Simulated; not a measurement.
# Cd2Au2, a composed functional: a self-consistent calculation at fixed positions

Program: an electronic-structure code (development build), plane waves with its own PAW datasets. The cell matches entry 1510072 of the Crystallography Open Database, at 0.981 times its volume per atom.

## Input

Lengths are in Å, energies in eV and positions fractional. Keys for the starting density, mixing and convergence are left out.

```yaml
crystal:
  lattice:
    - [4.73335766, 0.0, 0.0]
    - [0.0, 3.13338442, 0.0]
    - [0.0, 0.0, 4.83260468]
  atoms:
    - { symbol: Cd, position: [0.25, 0.0, 0.312] }
    - { symbol: Cd, position: [0.75, 0.0, 0.688] }
    - { symbol: Au, position: [0.25, 0.5, 0.812] }
    - { symbol: Au, position: [0.75, 0.5, 0.188] }
kpoints:
  mp_grid: { grid: [4, 6, 4], shift: [0.5, 0.0, 0.5] }
magnetization:
  spin_polarized: false
scf:
  occupations: { method: methfessel_paxton, width: 0.0283 }
  lower_state_search: "off"
hamiltonian:
  pseudopotentials: { kind: paw }
  xc:
    exchange: { pbe: { weight: 1.0, kappa: 0.56, mu: 0.2466 } }
    correlation: pbesol
basis:
  ecutwfc: 420
```

## Result

- Free energy: -42941.5968 eV per cell, -10735.3992 eV per atom (its zero depends on the PAW datasets)
- Energy extrapolated to zero smearing: -42941.5969 eV per cell
- Valence electrons: 78
- k-points at the start of the run: 16
- Spin: not polarised

Electrons near each atom are the smooth valence density's integral over a sphere (radii in Å: Cd 1.40, Au 1.40). The spheres may overlap, only waves up to 11 Å⁻¹ are summed, and the values aren't ionic charges.

| Atom | Electrons |
|---|---|
| Cd 1 | 18.85 |
| Cd 2 | 18.85 |
| Au 3 | 17.90 |
| Au 4 | 17.90 |

Long-wave Fourier components of the smooth valence density, as its integral over the cell times exp(-iG·r), in electrons:

| h k l | d, Å | Re | Im |
|---|---|---|---|
| 0 0 1 | 4.833 | -0.96 | 0.00 |
| 1 0 1 | 3.381 | -2.90 | 0.00 |
| 1 0 -1 | 3.381 | 2.90 | 0.00 |
| 0 1 0 | 3.133 | 3.33 | 0.00 |
| 0 1 1 | 2.629 | -17.0 | 0.00 |
| 0 1 -1 | 2.629 | -17.0 | 0.00 |
| 0 0 2 | 2.416 | -29.3 | 0.00 |
| 2 0 0 | 2.367 | -40.2 | 0.00 |
| 1 1 1 | 2.298 | -36.0 | 0.00 |
| 1 1 -1 | 2.298 | 36.0 | 0.00 |
| 1 -1 1 | 2.298 | -36.0 | 0.00 |
| 1 -1 -1 | 2.298 | 36.0 | 0.00 |
| 1 0 2 | 2.152 | 25.2 | 0.00 |
| 1 0 -2 | 2.152 | -25.2 | 0.00 |

This state isn't known to be the ground state.
